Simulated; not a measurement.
# Lu2Se6B2, a composed functional: a self-consistent calculation at fixed positions

Program: an electronic-structure code (development build), plane waves with its own PAW datasets. The cell is a known structure type with other elements put in, at an estimated volume. It was generated, and needn't be a real material.

## Input

Lengths are in Å, energies in eV and positions fractional. Keys for the starting density, mixing and convergence are left out.

```yaml
crystal:
  lattice:
    - [3.183834, 5.514556, 0.0]
    - [-3.183834, 5.514556, 0.0]
    - [-3.183834, 1.838181, 7.000768]
  atoms:
    - { symbol: Lu, position: [0.0, 0.0, 0.0] }
    - { symbol: Lu, position: [0.5, 0.0, 0.5] }
    - { symbol: Se, position: [0.9713, 0.7787, 0.75] }
    - { symbol: Se, position: [0.25, 0.2213, 0.75] }
    - { symbol: Se, position: [0.5287, 0.5, 0.75] }
    - { symbol: Se, position: [0.0287, 0.2213, 0.25] }
    - { symbol: Se, position: [0.75, 0.7787, 0.25] }
    - { symbol: Se, position: [0.4713, 0.5, 0.25] }
    - { symbol: B, position: [0.25, 0.5, 0.75] }
    - { symbol: B, position: [0.75, 0.5, 0.25] }
kpoints:
  mp_grid: { grid: [2, 2, 2], shift: [0, 0, 0] }
magnetization:
  spin_polarized: false
scf:
  occupations: { method: fermi_dirac }
hamiltonian:
  pseudopotentials: { kind: paw }
  xc:
    exchange: hjs_pbesol
    correlation: pbesol
    exx: { coeff: 0.346, omega: 0.183 }
basis:
  ecutwfc: 420
```

## Result

The hybrid ran on the mesh above. Its free energy and density were then corrected to a 4×4×3 mesh, by adding the change that a PBEsol run showed between the two meshes.

- Free energy: -62288.3486 eV per cell, -6228.8349 eV per atom (its zero depends on the PAW datasets)
- Valence electrons: 152
- k-points at the start of the run: 4
- Spin: not polarised

Electrons near each atom are the smooth valence density's integral over a sphere (radii in Å: Lu 1.40, Se 1.40, B 1.15). The spheres may overlap, only waves up to 11 Å⁻¹ are summed, and the values aren't ionic charges.

| Atom | Electrons |
|---|---|
| Lu 1 | 22.60 |
| Lu 2 | 22.60 |
| Se 3 | 15.43 |
| Se 4 | 15.43 |
| Se 5 | 15.43 |
| Se 6 | 15.43 |
| Se 7 | 15.43 |
| Se 8 | 15.43 |
| B 9 | 3.83 |
| B 10 | 3.83 |

Long-wave Fourier components of the smooth valence density, as its integral over the cell times exp(-iG·r), in electrons:

| h k l | d, Å | Re | Im |
|---|---|---|---|
| 0 1 0 | 4.882 | 20.0 | 0.00 |
| 1 0 -1 | 4.882 | 20.0 | 0.00 |
| 1 1 1 | 4.882 | 20.0 | 0.00 |
| 0 1 2 | 3.803 | 57.6 | 0.00 |
| 1 0 1 | 3.803 | 57.6 | 0.00 |
| 1 1 -1 | 3.803 | 57.6 | 0.00 |
| 0 0 2 | 3.500 | -38.1 | 0.00 |
| 1 2 1 | 3.184 | 8.91 | 0.00 |
| 1 -1 -1 | 3.184 | 8.91 | 0.00 |
| 2 1 0 | 3.184 | 8.91 | 0.00 |
| 1 2 0 | 2.898 | -49.6 | 0.00 |
| 1 2 2 | 2.898 | 49.6 | 0.00 |
| 1 -1 0 | 2.898 | 49.6 | 0.00 |
| 1 -1 -2 | 2.898 | -49.6 | 0.00 |

This state isn't known to be the ground state.
